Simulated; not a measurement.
# F5Be2BiTe, HSE06: a self-consistent calculation at fixed positions

Program: an electronic-structure code (development build), plane waves with its own PAW datasets. The cell is a crystal's, with a point defect. It was generated, and needn't be a real material.

## Input

Lengths are in Å, energies in eV and positions fractional. Keys for the starting density, mixing and convergence are left out.

```yaml
crystal:
  lattice:
    - [4.242737, 2.523304, -0.012116]
    - [4.189943, -2.367232, 0.006626]
    - [0.116405, -0.009313, -6.286372]
  atoms:
    - { symbol: F, position: [0.315303, 0.313424, 0.196845] }
    - { symbol: F, position: [0.5816, 0.919255, 0.477629] }
    - { symbol: Be, position: [0.70283, 0.601623, 0.594405] }
    - { symbol: F, position: [0.652676, 0.673142, 0.819179] }
    - { symbol: F, position: [0.034435, 0.357345, 0.541026] }
    - { symbol: Be, position: [0.36235, 0.267747, 0.427505] }
    - { symbol: F, position: [0.471144, 0.484482, 0.531756] }
    - { symbol: Bi, position: [0.993347, 0.002684, 0.000977] }
    - { symbol: Te, position: [0.64357, 0.669708, 0.160032] }
kpoints:
  mp_grid: { grid: [3, 3, 2], shift: [0, 0, 0] }
magnetization:
  spin_polarized: false
scf:
  occupations: { method: gaussian, width: 0.015 }
hamiltonian:
  pseudopotentials: { kind: paw }
  xc: hse06
basis:
  ecutwfc: 420
```

## Result

The hybrid ran on the mesh above. Its free energy and density were then corrected to a 4×4×3 mesh, by adding the change that a PBE run showed between the two meshes.

- Free energy: -23615.5425 eV per cell, -2623.9492 eV per atom (its zero depends on the PAW datasets)
- Valence electrons: 70
- k-points at the start of the run: 10
- Spin: not polarised

Electrons near each atom are the smooth valence density's integral over a sphere (radii in Å: F 0.96, Be 1.31, Bi 1.40, Te 1.40). The spheres may overlap, only waves up to 11 Å⁻¹ are summed, and the values aren't ionic charges.

| Atom | Electrons |
|---|---|
| F 1 | 6.83 |
| F 2 | 6.92 |
| Be 3 | 6.79 |
| F 4 | 6.87 |
| F 5 | 6.86 |
| Be 6 | 6.23 |
| F 7 | 6.87 |
| Bi 8 | 12.80 |
| Te 9 | 14.09 |

Long-wave Fourier components of the smooth valence density, as its integral over the cell times exp(-iG·r), in electrons:

| h k l | d, Å | Re | Im |
|---|---|---|---|
| 0 0 1 | 6.286 | 3.14 | -9.77 |
| 1 0 0 | 4.284 | -9.12 | 9.88 |
| 1 1 0 | 4.215 | -7.13 | -14.0 |
| 0 1 0 | 4.176 | -6.02 | 7.03 |
| 1 0 1 | 3.559 | 7.21 | 10.3 |
| 1 1 1 | 3.532 | 11.6 | 2.00 |
| 1 0 -1 | 3.521 | 11.3 | -1.37 |
| 0 1 1 | 3.491 | 8.31 | 8.55 |
| 1 1 -1 | 3.470 | 7.94 | -9.28 |
| 0 1 -1 | 3.466 | 10.2 | 6.69 |
| 0 0 2 | 3.143 | 11.8 | -11.7 |
| 1 0 2 | 2.548 | 6.13 | 0.81 |
| 1 1 2 | 2.543 | 5.59 | 3.75 |
| 0 1 2 | 2.521 | 5.69 | 3.65 |

This state isn't known to be the ground state.
